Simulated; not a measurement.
# Rb2Br6Cr2, PBE: a self-consistent calculation at fixed positions

Program: an electronic-structure code (development build), plane waves with its own PAW datasets. The cell is a known structure type with other elements put in, at an estimated volume. It was generated, and needn't be a real material.

## Input

Lengths are in Å, energies in eV and positions fractional. Keys for the starting density, mixing and convergence are left out.

```yaml
crystal:
  lattice:
    - [7.24923748, 0.0, 0.0]
    - [-3.62461874, 6.27802805, 0.0]
    - [0.0, 0.0, 6.15326644]
  atoms:
    - { symbol: Rb, position: [0.3333, 0.6667, 0.75] }
    - { symbol: Rb, position: [0.6666, 0.3333, 0.25] }
    - { symbol: Br, position: [0.164, 0.328, 0.25] }
    - { symbol: Br, position: [0.836, 0.164, 0.75] }
    - { symbol: Br, position: [0.672, 0.836, 0.25] }
    - { symbol: Br, position: [0.836, 0.672, 0.75] }
    - { symbol: Br, position: [0.164, 0.836, 0.25] }
    - { symbol: Br, position: [0.328, 0.164, 0.75] }
    - { symbol: Cr, position: [0.0, 0.0, 0.0] }
    - { symbol: Cr, position: [0.0, 0.0, 0.5] }
kpoints:
  mp_grid: { grid: [3, 3, 3], shift: [0.0, 0.0, 0.5] }
magnetization:
  spin_polarized: false
scf:
  occupations: { method: fermi_dirac }
hamiltonian:
  pseudopotentials: { kind: paw }
  xc: pbe
basis:
  ecutwfc: 420
```

## Result

- Free energy: -29997.4006 eV per cell, -2999.7401 eV per atom (its zero depends on the PAW datasets)
- Energy extrapolated to zero smearing: -29997.1409 eV per cell
- Valence electrons: 88
- k-points at the start of the run: 8
- Spin: not polarised

Electrons near each atom are the smooth valence density's integral over a sphere (radii in Å: Rb 1.40, Br 1.40, Cr 1.40). The spheres may overlap, only waves up to 11 Å⁻¹ are summed, and the values aren't ionic charges.

| Atom | Electrons |
|---|---|
| Rb 1 | 7.44 |
| Rb 2 | 7.44 |
| Br 3 | 6.13 |
| Br 4 | 6.13 |
| Br 5 | 6.13 |
| Br 6 | 6.13 |
| Br 7 | 6.13 |
| Br 8 | 6.13 |
| Cr 9 | 13.22 |
| Cr 10 | 13.22 |

Long-wave Fourier components of the smooth valence density, as the integral over the cell of the density times exp(-iG·r), in electrons:

| h k l | d, Å | Re | Im |
|---|---|---|---|
| 0 1 0 | 6.278 | 24.3 | 0.00 |
| 1 0 0 | 6.278 | 24.3 | 0.00 |
| 1 -1 0 | 6.278 | 24.3 | 0.00 |
| 0 1 1 | 4.394 | -2.57 | 0.00 |
| 0 1 -1 | 4.394 | 2.57 | 0.00 |
| 1 0 1 | 4.394 | 2.57 | 0.00 |
| 1 0 -1 | 4.394 | -2.57 | 0.00 |
| 1 -1 1 | 4.394 | -2.57 | 0.00 |
| 1 -1 -1 | 4.394 | 2.57 | 0.00 |
| 1 1 0 | 3.625 | 23.3 | 0.00 |
| 1 -2 0 | 3.625 | 23.3 | 0.00 |
| 2 -1 0 | 3.625 | 23.3 | 0.01 |
| 0 2 0 | 3.139 | 5.62 | 0.00 |
| 2 0 0 | 3.139 | 5.62 | 0.00 |

This state isn't known to be the ground state. Spin polarisation was switched off, and a magnetic state may lie much lower.
